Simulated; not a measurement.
# K3AlF6, PBE: a self-consistent calculation at fixed positions

Program: an electronic-structure code (development build), plane waves with its own PAW datasets. The cell is a known structure type with other elements put in, then strained and with its atoms displaced. It was generated, and needn't be a real material.

## Input

Lengths are in Å, energies in eV and positions fractional. Keys for the starting density, mixing and convergence are left out.

```yaml
crystal:
  lattice:
    - [-0.01251, 4.021996, 4.099245]
    - [4.097573, -0.050205, 4.136939]
    - [4.070166, 4.032283, -0.022797]
  atoms:
    - { symbol: K, position: [0.225904, 0.245193, 0.28593] }
    - { symbol: K, position: [0.739515, 0.764202, 0.767347] }
    - { symbol: K, position: [0.514547, 0.528949, 0.506774] }
    - { symbol: Al, position: [0.982041, 0.988827, 0.972561] }
    - { symbol: F, position: [0.776735, 0.203363, 0.263371] }
    - { symbol: F, position: [0.265141, 0.750239, 0.237224] }
    - { symbol: F, position: [0.182203, 0.778553, 0.746727] }
    - { symbol: F, position: [0.74366, 0.23189, 0.785469] }
    - { symbol: F, position: [0.214516, 0.216319, 0.775637] }
    - { symbol: F, position: [0.811595, 0.778382, 0.178183] }
kpoints:
  mp_grid: { grid: [4, 4, 4], shift: [0.0, 0.5, 0.5] }
magnetization:
  spin_polarized: false
scf:
  occupations: { method: fermi_dirac }
  lower_state_search: "off"
hamiltonian:
  pseudopotentials: { kind: paw }
  xc: pbe
basis:
  ecutwfc: 420
```

## Result

- Free energy: -10012.4937 eV per cell, -1001.2494 eV per atom (its zero depends on the PAW datasets)
- Energy extrapolated to zero smearing: -10012.4937 eV per cell
- Valence electrons: 72
- k-points at the start of the run: 32
- Spin: not polarised

Electrons near each atom are the smooth valence density's integral over a sphere (radii in Å: K 1.40, Al 1.40, F 0.96). The spheres may overlap, only waves up to 11 Å⁻¹ are summed, and the values aren't ionic charges.

| Atom | Electrons |
|---|---|
| K 1 | 7.84 |
| K 2 | 7.86 |
| K 3 | 8.42 |
| Al 4 | 4.87 |
| F 5 | 6.71 |
| F 6 | 6.72 |
| F 7 | 6.82 |
| F 8 | 6.82 |
| F 9 | 6.73 |
| F 10 | 6.87 |

Long-wave Fourier components of the smooth valence density, as the integral over the cell of the density times exp(-iG·r), in electrons:

| h k l | d, Å | Re | Im |
|---|---|---|---|
| 0 1 0 | 4.768 | 1.61 | 1.54 |
| 0 0 1 | 4.725 | -1.28 | 1.00 |
| 1 0 0 | 4.710 | 1.75 | 1.00 |
| 1 1 1 | 4.690 | -4.58 | 2.40 |
| 1 1 0 | 4.129 | 8.45 | 0.83 |
| 0 1 1 | 4.090 | 7.25 | 2.83 |
| 1 0 1 | 4.052 | 6.43 | 3.34 |
| 0 1 -1 | 2.914 | 5.32 | 1.41 |
| 1 2 1 | 2.911 | 4.66 | -6.46 |
| 1 0 -1 | 2.901 | 6.21 | 3.17 |
| 1 -1 0 | 2.893 | 5.57 | 0.98 |
| 2 1 1 | 2.871 | 3.69 | 1.99 |
| 1 1 2 | 2.865 | 3.53 | -1.66 |
| 1 2 0 | 2.498 | -7.90 | 2.73 |

This state isn't known to be the ground state.
